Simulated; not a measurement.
# Cu2Ga2Br8, r2SCAN: a self-consistent calculation at fixed positions

Program: an electronic-structure code (development build), plane waves with its own PAW datasets. The cell is a slab in vacuum. It was generated, and needn't be a real material.

## Input

Lengths are in Å, energies in eV and positions fractional. Keys for the starting density, mixing and convergence are left out.

```yaml
crystal:
  lattice:
    - [5.658693, 0.0, 0.0]
    - [-0.366936, 10.414295, 0.0]
    - [0.0, 0.0, 20.76344467]
  atoms:
    - { symbol: Cu, position: [0.009768, 0.50326, 0.39866425] }
    - { symbol: Cu, position: [0.008524, 0.996506, 0.39839151] }
    - { symbol: Ga, position: [0.511515, 0.243249, 0.39291153] }
    - { symbol: Ga, position: [0.000749, 0.730017, 0.5358149] }
    - { symbol: Br, position: [0.272273, 0.379649, 0.46066036] }
    - { symbol: Br, position: [0.780227, 0.629445, 0.47221905] }
    - { symbol: Br, position: [0.745956, 0.357416, 0.60708847] }
    - { symbol: Br, position: [0.259111, 0.603949, 0.60127962] }
    - { symbol: Br, position: [0.742474, 0.119619, 0.4666484] }
    - { symbol: Br, position: [0.21032, 0.868254, 0.47436355] }
    - { symbol: Br, position: [0.284428, 0.117411, 0.60591044] }
    - { symbol: Br, position: [0.788867, 0.854903, 0.59545134] }
kpoints:
  mp_grid: { grid: [3, 2, 1], shift: [0.0, 0.5, 0.0] }
magnetization:
  spin_polarized: false
scf:
  occupations: { method: fermi_dirac }
hamiltonian:
  pseudopotentials: { kind: paw }
  xc: r2scan
basis:
  ecutwfc: 500
```

## Result

- Free energy: -43185.4382 eV per cell, -3598.7865 eV per atom (its zero depends on the PAW datasets)
- Energy extrapolated to zero smearing: -43185.2703 eV per cell
- Valence electrons: 120
- k-points at the start of the run: 3
- Spin: not polarised

Electrons near each atom are the smooth valence density's integral over a sphere (radii in Å: Cu 1.40, Ga 1.40, Br 1.40). The spheres may overlap, only waves up to 11 Å⁻¹ are summed, and the values aren't ionic charges.

| Atom | Electrons |
|---|---|
| Cu 1 | 18.19 |
| Cu 2 | 18.15 |
| Ga 3 | 11.80 |
| Ga 4 | 12.78 |
| Br 5 | 6.10 |
| Br 6 | 6.36 |
| Br 7 | 5.78 |
| Br 8 | 6.01 |
| Br 9 | 6.08 |
| Br 10 | 6.23 |
| Br 11 | 5.79 |
| Br 12 | 6.17 |

Long-wave Fourier components of the smooth valence density, as its integral over the cell times exp(-iG·r), in electrons:

| h k l | d, Å | Re | Im |
|---|---|---|---|
| 0 0 1 | 20.763 | -102 | -16.1 |
| 0 1 0 | 10.414 | -1.48 | 0.77 |
| 0 0 2 | 10.382 | 56.0 | 26.8 |
| 0 1 1 | 9.309 | -8.42 | -4.36 |
| 0 1 -1 | 9.309 | 11.1 | -2.68 |
| 0 1 2 | 7.353 | 15.2 | 11.2 |
| 0 1 -2 | 7.353 | -17.2 | 8.75 |
| 0 0 3 | 6.921 | -3.41 | -28.0 |
| 0 1 3 | 5.764 | -17.0 | -17.2 |
| 0 1 -3 | 5.764 | 18.2 | -15.1 |
| 1 0 0 | 5.655 | 35.5 | -1.17 |
| 1 0 1 | 5.456 | -31.6 | -10.4 |
| 1 0 -1 | 5.456 | -30.3 | 12.0 |
| 0 2 0 | 5.207 | 11.4 | -3.69 |

This state isn't known to be the ground state.
